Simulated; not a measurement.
# B2, a composed functional: a self-consistent calculation at fixed positions

Program: an electronic-structure code (development build), plane waves with its own PAW datasets. The cell is a known structure type with other elements put in, then strained and with its atoms displaced. It was generated, and needn't be a real material.

## Input

Lengths are in Å, energies in eV and positions fractional. Keys for the starting density, mixing and convergence are left out.

```yaml
crystal:
  lattice:
    - [1.129912, 1.989792, 0.022579]
    - [-1.140549, 1.995933, 0.010838]
    - [0.018462, 0.030339, 3.614969]
  atoms:
    - { symbol: B, position: [0.356416, 0.346994, 0.242414] }
    - { symbol: B, position: [0.684104, 0.671213, 0.721906] }
kpoints:
  mp_grid: { grid: [9, 9, 5], shift: [0.0, 0.5, 0.0] }
magnetization:
  spin_polarized: false
scf:
  occupations: { method: fermi_dirac, width: 0.0589 }
  lower_state_search: "off"
hamiltonian:
  pseudopotentials: { kind: paw }
  xc:
    exchange: { pbe: { weight: 1.0, kappa: 0.455, mu: 0.1891 } }
    correlation: { pbe: { weight: 1.0, beta: 0.0584 } }
basis:
  ecutwfc: 420
```

## Result

- Free energy: -303.9039 eV per cell, -151.9520 eV per atom (its zero depends on the PAW datasets)
- Energy extrapolated to zero smearing: -303.8984 eV per cell
- Valence electrons: 6
- k-points at the start of the run: 203
- Spin: not polarised

Electrons near each atom are the smooth valence density's integral over a sphere (radii in Å: B 1.15). The spheres may overlap, only waves up to 11 Å⁻¹ are summed, and the values aren't ionic charges.

| Atom | Electrons |
|---|---|
| B 1 | 2.54 |
| B 2 | 2.54 |

Long-wave Fourier components of the smooth valence density, as its integral over the cell times exp(-iG·r), in electrons:

| h k l | d, Å | Re | Im |
|---|---|---|---|
| 0 0 1 | 3.614 | -0.21 | -0.02 |
| 1 1 0 | 1.993 | -0.35 | 0.07 |
| 0 1 0 | 1.977 | -0.41 | 0.02 |
| 1 0 0 | 1.968 | -0.39 | 0.05 |
| 0 0 2 | 1.807 | -0.39 | -0.09 |
| 1 1 1 | 1.758 | 0.36 | -0.03 |
| 1 0 1 | 1.741 | -0.28 | 0.00 |
| 0 1 -1 | 1.735 | 0.30 | -0.05 |
| 0 1 1 | 1.734 | -0.26 | -0.01 |
| 1 1 -1 | 1.733 | -0.27 | 0.08 |
| 1 0 -1 | 1.716 | 0.26 | -0.06 |
| 1 1 2 | 1.350 | -0.02 | 0.00 |
| 1 0 2 | 1.343 | -0.03 | 0.00 |
| 0 1 -2 | 1.334 | -0.02 | 0.01 |

This state isn't known to be the ground state.
